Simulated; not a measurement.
# OH2, a composed functional: a self-consistent calculation at fixed positions

Program: an electronic-structure code (development build), plane waves with its own PAW datasets. The system is an isolated atom, molecule or cluster in a periodic box.

## Input

Lengths are in Å, energies in eV and positions fractional. Keys for the starting density, mixing and convergence are left out.

```yaml
crystal:
  lattice:
    - [8.192308, 0.0, 0.0]
    - [0.0, 8.11003, 0.0]
    - [0.0, 0.0, 9.121182]
  atoms:
    - { symbol: O, position: [0.466367256, 0.528901316, 0.49371295] }
    - { symbol: H, position: [0.533632744, 0.471098684, 0.418873809] }
    - { symbol: H, position: [0.503207206, 0.477359949, 0.581126191] }
kpoints:
  mp_grid: { grid: [1, 1, 1], shift: [0.0, 0.0, 0.0] }
magnetization:
  spin_polarized: false
scf:
  occupations: { method: fermi_dirac, width: 0.0593 }
  lower_state_search: "off"
hamiltonian:
  pseudopotentials: { kind: paw }
  xc: { exchange: slater, correlation: pbe }
basis:
  ecutwfc: 420
```

## Result

- Free energy: -577.0187 eV per cell, -192.3396 eV per atom (its zero depends on the PAW datasets)
- Energy extrapolated to zero smearing: -577.0187 eV per cell
- Valence electrons: 8
- k-points at the start of the run: 1
- Spin: not polarised

Electrons near each atom are the smooth valence density's integral over a sphere (radii in Å: O 0.95, H 0.66). The spheres may overlap, only waves up to 11 Å⁻¹ are summed, and the values aren't ionic charges.

| Atom | Electrons |
|---|---|
| O 1 | 5.93 |
| H 2 | 0.97 |
| H 3 | 1.09 |

Long-wave Fourier components of the smooth valence density, as its integral over the cell times exp(-iG·r), in electrons:

| h k l | d, Å | Re | Im |
|---|---|---|---|
| 0 0 1 | 9.121 | -7.52 | -0.25 |
| 1 0 0 | 8.192 | -7.41 | -1.17 |
| 0 1 0 | 8.110 | -7.43 | 0.93 |
| 1 0 1 | 6.095 | 6.96 | 1.36 |
| 1 0 -1 | 6.095 | 6.98 | 0.91 |
| 0 1 1 | 6.061 | 7.02 | -0.68 |
| 0 1 -1 | 6.061 | 6.97 | -1.14 |
| 1 1 0 | 5.763 | 7.11 | 0.23 |
| 1 -1 0 | 5.763 | 6.68 | 1.95 |
| 1 1 1 | 4.872 | -6.72 | -0.44 |
| 1 1 -1 | 4.872 | -6.68 | 0.01 |
| 1 -1 1 | 4.872 | -6.26 | -2.09 |
| 1 -1 -1 | 4.872 | -6.33 | -1.71 |
| 0 0 2 | 4.561 | 6.29 | 0.44 |

This state isn't known to be the ground state.
